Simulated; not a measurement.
# Cl2Ni2Fe2, HSE06: a self-consistent calculation at fixed positions

Program: an electronic-structure code (development build), plane waves with its own PAW datasets. The cell is a known structure type with other elements put in, at an estimated volume. It was generated, and needn't be a real material.

## Input

Lengths are in Å, energies in eV and positions fractional. Keys for the starting density, mixing and convergence are left out.

```yaml
crystal:
  lattice:
    - [1.76823855, 3.06267783, 0.0]
    - [-1.76823855, 3.06267783, 0.0]
    - [0.0, -2.04178522, 9.05144602]
  atoms:
    - { symbol: Cl, position: [0.3868, 0.3868, 0.1604], spin: 0.0 }
    - { symbol: Cl, position: [0.6132, 0.6132, 0.8396], spin: 0.0 }
    - { symbol: Ni, position: [0.2039, 0.2039, 0.6117], spin: 2.0 }
    - { symbol: Ni, position: [0.7961, 0.7961, 0.3883], spin: 2.0 }
    - { symbol: Fe, position: [0.1194, 0.1194, 0.3582], spin: 4.0 }
    - { symbol: Fe, position: [0.8806, 0.8806, 0.6418], spin: 4.0 }
kpoints:
  mp_grid: { grid: [6, 6, 2], shift: [0, 0, 0] }
magnetization:
  spin_polarized: true
scf:
  occupations: { method: gaussian, width: 0.0428 }
hamiltonian:
  pseudopotentials: { kind: paw }
  xc: hse06
basis:
  ecutwfc: 420
```

## Result

- Free energy: -22790.6972 eV per cell, -3798.4495 eV per atom (its zero depends on the PAW datasets)
- Energy extrapolated to zero smearing: -22790.6970 eV per cell
- Valence electrons: 82
- k-points at the start of the run: 26
- Spin: collinear
- Total spin moment of the cell: about 7.9 μB

Electrons near each atom are the smooth valence density's integral over a sphere (radii in Å: Cl 1.28, Ni 1.38, Fe 1.40). The spheres may overlap, only waves up to 11 Å⁻¹ are summed, and the values aren't ionic charges. The spin moments are the program's own, from other spheres that don't overlap.

| Atom | Electrons | Spin moment, μB |
|---|---|---|
| Cl 1 | 6.15 | 0.05 |
| Cl 2 | 6.15 | 0.05 |
| Ni 3 | 18.45 | 0.81 |
| Ni 4 | 18.45 | 0.81 |
| Fe 5 | 16.19 | 3.12 |
| Fe 6 | 16.19 | 3.12 |

Long-wave Fourier components of the smooth valence density, as its integral over the cell times exp(-iG·r), in electrons:

| h k l | d, Å | Re | Im |
|---|---|---|---|
| 0 0 1 | 9.051 | -38.8 | 0.00 |
| 0 0 2 | 4.526 | -4.56 | 0.00 |
| 0 1 0 | 3.043 | 19.2 | 0.00 |
| 1 0 0 | 3.043 | 19.2 | 0.00 |
| 1 1 -1 | 3.043 | 19.2 | 0.00 |
| 0 0 3 | 3.017 | 27.0 | 0.00 |
| 0 1 -1 | 2.988 | -20.2 | 0.00 |
| 1 0 -1 | 2.988 | -20.2 | 0.00 |
| 1 1 0 | 2.988 | -20.2 | 0.00 |
| 0 1 1 | 2.792 | -17.0 | 0.00 |
| 1 0 1 | 2.792 | -17.0 | 0.00 |
| 1 1 -2 | 2.792 | -17.0 | 0.00 |
| 0 1 -2 | 2.668 | 13.6 | 0.00 |
| 1 0 -2 | 2.668 | 13.6 | 0.00 |

This state isn't known to be the ground state.
